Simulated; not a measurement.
# CuCd2P2O8, r2SCAN: a self-consistent calculation at fixed positions

Program: an electronic-structure code (development build), plane waves with its own PAW datasets. The cell is strained, with displaced atoms. It was generated, and needn't be a real material.

## Input

Lengths are in Å, energies in eV and positions fractional. Keys for the starting density, mixing and convergence are left out.

```yaml
crystal:
  lattice:
    - [4.829386, -0.104664, 0.098066]
    - [1.813586, 5.014581, -0.009116]
    - [0.526308, 1.651634, 6.420977]
  atoms:
    - { symbol: Cu, position: [0.981843, 0.001713, 0.972018] }
    - { symbol: Cd, position: [0.349125, 0.272603, 0.300361] }
    - { symbol: Cd, position: [0.710675, 0.705002, 0.696436] }
    - { symbol: P, position: [0.353135, 0.288697, 0.798689] }
    - { symbol: P, position: [0.630037, 0.704905, 0.225046] }
    - { symbol: O, position: [0.819753, 0.368375, 0.322009] }
    - { symbol: O, position: [0.147637, 0.618288, 0.64607] }
    - { symbol: O, position: [0.308559, 0.67629, 0.16371] }
    - { symbol: O, position: [0.704031, 0.292389, 0.834395] }
    - { symbol: O, position: [0.210975, 0.222883, 0.97833] }
    - { symbol: O, position: [0.775653, 0.771271, 0.00789] }
    - { symbol: O, position: [0.381325, 0.134189, 0.665348] }
    - { symbol: O, position: [0.597193, 0.875806, 0.353721] }
kpoints:
  mp_grid: { grid: [4, 4, 3], shift: [0.5, 0.5, 0.0] }
magnetization:
  spin_polarized: false
scf:
  occupations: { method: gaussian, width: 0.0363 }
  lower_state_search: "off"
hamiltonian:
  pseudopotentials: { kind: paw }
  xc: r2scan
basis:
  ecutwfc: 500
```

## Result

- Free energy: -29231.5238 eV per cell, -2248.5788 eV per atom (its zero depends on the PAW datasets)
- Energy extrapolated to zero smearing: -29231.5190 eV per cell
- Valence electrons: 117
- k-points at the start of the run: 24
- Spin: not polarised

Electrons near each atom are the smooth valence density's integral over a sphere (radii in Å: Cu 1.40, Cd 1.40, P 1.39, O 0.95). The spheres may overlap, only waves up to 11 Å⁻¹ are summed, and the values aren't ionic charges.

| Atom | Electrons |
|---|---|
| Cu 1 | 19.60 |
| Cd 2 | 18.81 |
| Cd 3 | 18.82 |
| P 4 | 10.45 |
| P 5 | 9.27 |
| O 6 | 5.70 |
| O 7 | 5.71 |
| O 8 | 5.80 |
| O 9 | 5.83 |
| O 10 | 6.20 |
| O 11 | 6.00 |
| O 12 | 6.19 |
| O 13 | 6.17 |

Long-wave Fourier components of the smooth valence density, as the integral over the cell of the density times exp(-iG·r), in electrons:

| h k l | d, Å | Re | Im |
|---|---|---|---|
| 0 0 1 | 6.424 | 12.3 | 3.18 |
| 0 1 0 | 4.902 | 5.57 | -1.67 |
| 1 0 0 | 4.578 | -4.84 | 4.46 |
| 0 1 1 | 4.453 | 2.29 | 0.56 |
| 1 1 0 | 4.017 | -18.7 | 4.39 |
| 1 1 1 | 3.780 | 27.4 | -1.52 |
| 1 0 1 | 3.749 | 3.38 | 9.91 |
| 1 0 -1 | 3.708 | 37.7 | -7.73 |
| 0 1 -1 | 3.508 | 31.0 | -3.27 |
| 0 0 2 | 3.212 | -14.3 | 5.38 |
| 1 1 -1 | 3.125 | 16.2 | 1.41 |
| 0 1 2 | 3.047 | 48.1 | 11.1 |
| 1 -1 0 | 2.927 | 34.4 | -4.25 |
| 1 -1 -1 | 2.814 | 11.0 | -0.39 |

This state isn't known to be the ground state.
